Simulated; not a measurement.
# ThH2, HSE06: a self-consistent calculation at fixed positions

Program: an electronic-structure code (development build), plane waves with its own PAW datasets. The cell is a known structure type with other elements put in, at an estimated volume. It was generated, and needn't be a real material.

## Input

Lengths are in Å, energies in eV and positions fractional. Keys for the starting density, mixing and convergence are left out.

```yaml
crystal:
  lattice:
    - [2.030634, 3.517157, 0.0]
    - [-2.030634, 3.517157, 0.0]
    - [0.0, 0.0, 2.816103]
  atoms:
    - { symbol: Th, position: [0.0, 0.0, 0.0] }
    - { symbol: H, position: [0.3333, 0.3334, 0.5] }
    - { symbol: H, position: [0.6666, 0.6667, 0.5] }
kpoints:
  mp_grid: { grid: [3, 3, 4], shift: [0, 0, 0] }
magnetization:
  spin_polarized: false
scf:
  occupations: { method: fermi_dirac }
hamiltonian:
  pseudopotentials: { kind: paw }
  xc: hse06
basis:
  ecutwfc: 420
```

## Result

The hybrid ran on the mesh above. Its free energy and density were then corrected to a 5×5×6 mesh, by adding the change that a PBE run showed between the two meshes.

- Free energy: -13266.5742 eV per cell, -4422.1914 eV per atom (its zero depends on the PAW datasets)
- Valence electrons: 14
- k-points at the start of the run: 12
- Spin: not polarised

Electrons near each atom are the smooth valence density's integral over a sphere (radii in Å: Th 1.40, H 0.66). The spheres may overlap, only waves up to 11 Å⁻¹ are summed, and the values aren't ionic charges.

| Atom | Electrons |
|---|---|
| Th 1 | 8.77 |
| H 2 | 0.59 |
| H 3 | 0.59 |

Long-wave Fourier components of the smooth valence density, as its integral over the cell times exp(-iG·r), in electrons:

| h k l | d, Å | Re | Im |
|---|---|---|---|
| 0 1 0 | 3.517 | 4.37 | 0.00 |
| 1 0 0 | 3.517 | 4.37 | 0.00 |
| 1 1 0 | 3.517 | 4.37 | 0.00 |
| 0 0 1 | 2.816 | 1.63 | 0.00 |
| 0 1 1 | 2.198 | 1.91 | 0.00 |
| 0 1 -1 | 2.198 | 1.91 | 0.00 |
| 1 0 1 | 2.198 | 1.91 | 0.00 |
| 1 0 -1 | 2.198 | 1.91 | 0.00 |
| 1 1 1 | 2.198 | 1.91 | 0.00 |
| 1 1 -1 | 2.198 | 1.91 | 0.00 |
| 1 -1 0 | 2.031 | 2.09 | 0.00 |
| 1 2 0 | 2.031 | 2.09 | 0.00 |
| 2 1 0 | 2.031 | 2.09 | 0.00 |
| 0 2 0 | 1.759 | 0.09 | 0.00 |

This state isn't known to be the ground state.
